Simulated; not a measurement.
# InZr3, PBE: a self-consistent calculation at fixed positions

Program: an electronic-structure code (development build), plane waves with its own PAW datasets. The cell is a known structure type with other elements put in, then strained and with its atoms displaced. It was generated, and needn't be a real material.

## Input

Lengths are in Å, energies in eV and positions fractional. Keys for the starting density, mixing and convergence are left out.

```yaml
crystal:
  lattice:
    - [4.734853, 0.204461, 0.083992]
    - [0.204461, 4.733314, 0.09985]
    - [0.073323, 0.087167, 4.428098]
  atoms:
    - { symbol: In, position: [0.989568, 0.005933, 0.964581] }
    - { symbol: Zr, position: [0.500906, 0.460948, 0.982948] }
    - { symbol: Zr, position: [0.015305, 0.501843, 0.492564] }
    - { symbol: Zr, position: [0.451984, 0.996107, 0.511696] }
kpoints:
  mp_grid: { grid: [4, 4, 4], shift: [0.0, 0.0, 0.5] }
magnetization:
  spin_polarized: false
scf:
  occupations: { method: fermi_dirac }
  lower_state_search: "off"
hamiltonian:
  pseudopotentials: { kind: paw }
  xc: pbe
basis:
  ecutwfc: 420
```

## Result

- Free energy: -18149.6274 eV per cell, -4537.4068 eV per atom (its zero depends on the PAW datasets)
- Energy extrapolated to zero smearing: -18149.5452 eV per cell
- Valence electrons: 49
- k-points at the start of the run: 32
- Spin: not polarised

Electrons near each atom are the smooth valence density's integral over a sphere (radii in Å: In 1.40, Zr 1.40). The spheres may overlap, only waves up to 11 Å⁻¹ are summed, and the values aren't ionic charges.

| Atom | Electrons |
|---|---|
| In 1 | 11.58 |
| Zr 2 | 9.97 |
| Zr 3 | 9.96 |
| Zr 4 | 9.98 |

Long-wave Fourier components of the smooth valence density, as its integral over the cell times exp(-iG·r), in electrons:

| h k l | d, Å | Re | Im |
|---|---|---|---|
| 1 0 0 | 4.720 | 1.76 | -2.78 |
| 0 1 0 | 4.718 | 1.68 | -2.23 |
| 0 0 1 | 4.423 | 1.19 | 3.35 |
| 1 1 0 | 3.489 | 1.92 | 0.45 |
| 0 1 1 | 3.291 | 2.01 | -0.19 |
| 1 0 1 | 3.280 | 1.28 | 3.50 |
| 1 -1 0 | 3.203 | 1.76 | -1.94 |
| 1 0 -1 | 3.178 | 1.31 | 2.70 |
| 0 1 -1 | 3.167 | 1.56 | -3.85 |
| 1 1 1 | 2.811 | 22.6 | 4.63 |
| 1 1 -1 | 2.673 | 21.3 | 0.55 |
| 1 -1 -1 | 2.600 | 20.4 | -1.46 |
| 1 -1 1 | 2.588 | 20.5 | 2.17 |
| 2 0 0 | 2.360 | 17.7 | 2.40 |

This state isn't known to be the ground state.
